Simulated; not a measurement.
# K2, HSE06: a self-consistent calculation at fixed positions

Program: an electronic-structure code (development build), plane waves with its own PAW datasets. The cell is a known structure type with other elements put in, then strained and with its atoms displaced. It was generated, and needn't be a real material.

## Input

Lengths are in Å, energies in eV and positions fractional. Keys for the starting density, mixing and convergence are left out.

```yaml
crystal:
  lattice:
    - [2.004594, 3.396476, -0.03436]
    - [-1.990028, 3.388066, 0.000976]
    - [-0.057027, -0.031106, 6.391776]
  atoms:
    - { symbol: K, position: [0.24727, 0.329916, 0.278274] }
    - { symbol: K, position: [0.673997, 0.625881, 0.762289] }
kpoints:
  mp_grid: { grid: [3, 3, 2], shift: [0, 0, 0] }
magnetization:
  spin_polarized: false
scf:
  occupations: { method: fermi_dirac }
hamiltonian:
  pseudopotentials: { kind: paw }
  xc: hse06
basis:
  ecutwfc: 420
```

## Result

The hybrid ran on the mesh above. Its free energy and density were then corrected to a 5×5×3 mesh, by adding the change that a PBE run showed between the two meshes.

- Free energy: -3076.5985 eV per cell, -1538.2993 eV per atom (its zero depends on the PAW datasets)
- Valence electrons: 18
- k-points at the start of the run: 10
- Spin: not polarised

Electrons near each atom are the smooth valence density's integral over a sphere (radii in Å: K 1.40). The spheres may overlap, only waves up to 11 Å⁻¹ are summed, and the values aren't ionic charges.

| Atom | Electrons |
|---|---|
| K 1 | 7.86 |
| K 2 | 7.86 |

Long-wave Fourier components of the smooth valence density, as its integral over the cell times exp(-iG·r), in electrons:

| h k l | d, Å | Re | Im |
|---|---|---|---|
| 0 0 1 | 6.391 | -0.75 | 0.10 |
| 1 0 0 | 3.448 | -2.45 | -0.62 |
| 0 1 0 | 3.436 | -6.57 | -0.92 |
| 1 1 0 | 3.392 | -6.57 | -2.67 |
| 0 0 2 | 3.195 | -10.2 | 2.65 |
| 1 0 -1 | 3.061 | 9.34 | 3.68 |
| 0 1 1 | 3.039 | -7.82 | -0.09 |
| 0 1 -1 | 3.013 | 8.07 | 2.20 |
| 1 0 1 | 3.009 | -9.60 | -1.16 |
| 1 1 -1 | 3.008 | -6.42 | -3.62 |
| 1 1 1 | 2.984 | 7.69 | 2.04 |
| 1 0 -2 | 2.368 | 0.88 | 0.48 |
| 0 1 2 | 2.352 | 5.17 | -0.60 |
| 1 1 -2 | 2.337 | 4.40 | 3.28 |

This state isn't known to be the ground state.
